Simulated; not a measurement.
# SrRh3B, a composed functional: a self-consistent calculation at fixed positions

Program: an electronic-structure code (development build), plane waves with its own PAW datasets. The cell is a known structure type with other elements put in, then strained and with its atoms displaced. It was generated, and needn't be a real material.

## Input

Lengths are in Å, energies in eV and positions fractional. Keys for the starting density, mixing and convergence are left out.

```yaml
crystal:
  lattice:
    - [4.162017, -0.06346, -0.014359]
    - [-0.06346, 4.186996, 0.031677]
    - [-0.014359, 0.031677, 4.205694]
  atoms:
    - { symbol: Sr, position: [0.055368, 0.028539, 0.992043] }
    - { symbol: Rh, position: [0.949163, 0.520212, 0.523407] }
    - { symbol: Rh, position: [0.467108, 0.003975, 0.507544] }
    - { symbol: Rh, position: [0.488572, 0.481611, 0.049349] }
    - { symbol: B, position: [0.509805, 0.480101, 0.479193] }
kpoints:
  mp_grid: { grid: [3, 3, 3], shift: [0, 0, 0] }
magnetization:
  spin_polarized: false
scf:
  occupations: { method: fermi_dirac }
hamiltonian:
  pseudopotentials: { kind: paw }
  xc:
    exchange: pbe
    correlation: pbe
    exx: { coeff: 0.486, omega: 0.101 }
basis:
  ecutwfc: 420
```

## Result

The hybrid ran on the mesh above. Its free energy and density were then corrected to a 4×4×4 mesh, by adding the change that a PBE run showed between the two meshes.

- Free energy: -22926.2827 eV per cell, -4585.2565 eV per atom (its zero depends on the PAW datasets)
- Valence electrons: 64
- k-points at the start of the run: 14
- Spin: not polarised

Electrons near each atom are the smooth valence density's integral over a sphere (radii in Å: Sr 1.40, Rh 1.40, B 1.15). The spheres may overlap, only waves up to 11 Å⁻¹ are summed, and the values aren't ionic charges.

| Atom | Electrons |
|---|---|
| Sr 1 | 8.37 |
| Rh 2 | 16.65 |
| Rh 3 | 16.60 |
| Rh 4 | 16.73 |
| B 5 | 3.92 |

Long-wave Fourier components of the smooth valence density, as its integral over the cell times exp(-iG·r), in electrons:

| h k l | d, Å | Re | Im |
|---|---|---|---|
| 0 0 1 | 4.205 | -9.34 | -1.48 |
| 0 1 0 | 4.185 | -8.75 | -1.61 |
| 1 0 0 | 4.160 | -9.54 | -1.53 |
| 1 -1 0 | 2.996 | -3.55 | -8.72 |
| 0 1 1 | 2.989 | -5.08 | -0.20 |
| 1 0 -1 | 2.967 | -3.58 | -8.28 |
| 1 0 1 | 2.948 | -4.64 | 1.13 |
| 0 1 -1 | 2.945 | -4.03 | -5.50 |
| 1 1 0 | 2.907 | -5.21 | -4.14 |
| 1 -1 -1 | 2.458 | 26.8 | 9.38 |
| 1 -1 1 | 2.423 | 27.5 | 0.81 |
| 1 1 1 | 2.398 | 27.8 | -1.20 |
| 1 1 -1 | 2.385 | 25.7 | 7.24 |
| 0 0 2 | 2.103 | 23.0 | -6.60 |

This state isn't known to be the ground state.
